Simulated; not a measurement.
# In3P, a composed functional: a self-consistent calculation at fixed positions

Program: an electronic-structure code (development build), plane waves with its own PAW datasets. The cell is a known structure type with other elements put in, then strained and with its atoms displaced. It was generated, and needn't be a real material.

## Input

Lengths are in Å, energies in eV and positions fractional. Keys for the starting density, mixing and convergence are left out.

```yaml
crystal:
  lattice:
    - [4.400922, 0.076653, -0.003308]
    - [0.076653, 4.436498, -0.001172]
    - [-0.003308, -0.001172, 4.321361]
  atoms:
    - { symbol: In, position: [0.981165, 0.472773, 0.448857] }
    - { symbol: In, position: [0.557371, 0.94675, 0.484573] }
    - { symbol: In, position: [0.428693, 0.468628, 0.993799] }
    - { symbol: P, position: [0.029867, 0.983023, 0.989822] }
kpoints:
  mp_grid: { grid: [4, 4, 4], shift: [0.0, 0.0, 0.0] }
magnetization:
  spin_polarized: false
scf:
  occupations: { method: tetrahedron }
  lower_state_search: "off"
hamiltonian:
  pseudopotentials: { kind: paw }
  xc: { exchange: r2scan, correlation: pbe }
basis:
  ecutwfc: 500
```

## Result

- Free energy: -17592.3393 eV per cell, -4398.0848 eV per atom (its zero depends on the PAW datasets)
- Valence electrons: 44
- k-points at the start of the run: 36
- Spin: not polarised

Electrons near each atom are the smooth valence density's integral over a sphere (radii in Å: In 1.40, P 1.39). The spheres may overlap, only waves up to 11 Å⁻¹ are summed, and the values aren't ionic charges.

| Atom | Electrons |
|---|---|
| In 1 | 11.51 |
| In 2 | 11.46 |
| In 3 | 11.50 |
| P 4 | 4.33 |

Long-wave Fourier components of the smooth valence density, as its integral over the cell times exp(-iG·r), in electrons:

| h k l | d, Å | Re | Im |
|---|---|---|---|
| 0 1 0 | 4.434 | -6.89 | -0.02 |
| 1 0 0 | 4.399 | -5.18 | -0.20 |
| 0 0 1 | 4.321 | -6.07 | -3.42 |
| 1 1 0 | 3.179 | -7.16 | 2.52 |
| 0 1 -1 | 3.096 | -5.60 | -4.14 |
| 0 1 1 | 3.094 | -5.85 | -1.08 |
| 1 0 -1 | 3.085 | -5.89 | -5.39 |
| 1 0 1 | 3.080 | -4.49 | -9.11 |
| 1 -1 0 | 3.070 | -4.29 | 6.67 |
| 1 1 -1 | 2.562 | 19.3 | 2.51 |
| 1 1 1 | 2.559 | 17.9 | 8.20 |
| 1 -1 -1 | 2.504 | 17.4 | -5.83 |
| 1 -1 1 | 2.502 | 18.3 | -0.33 |
| 0 2 0 | 2.217 | 15.1 | 7.41 |

This state isn't known to be the ground state.
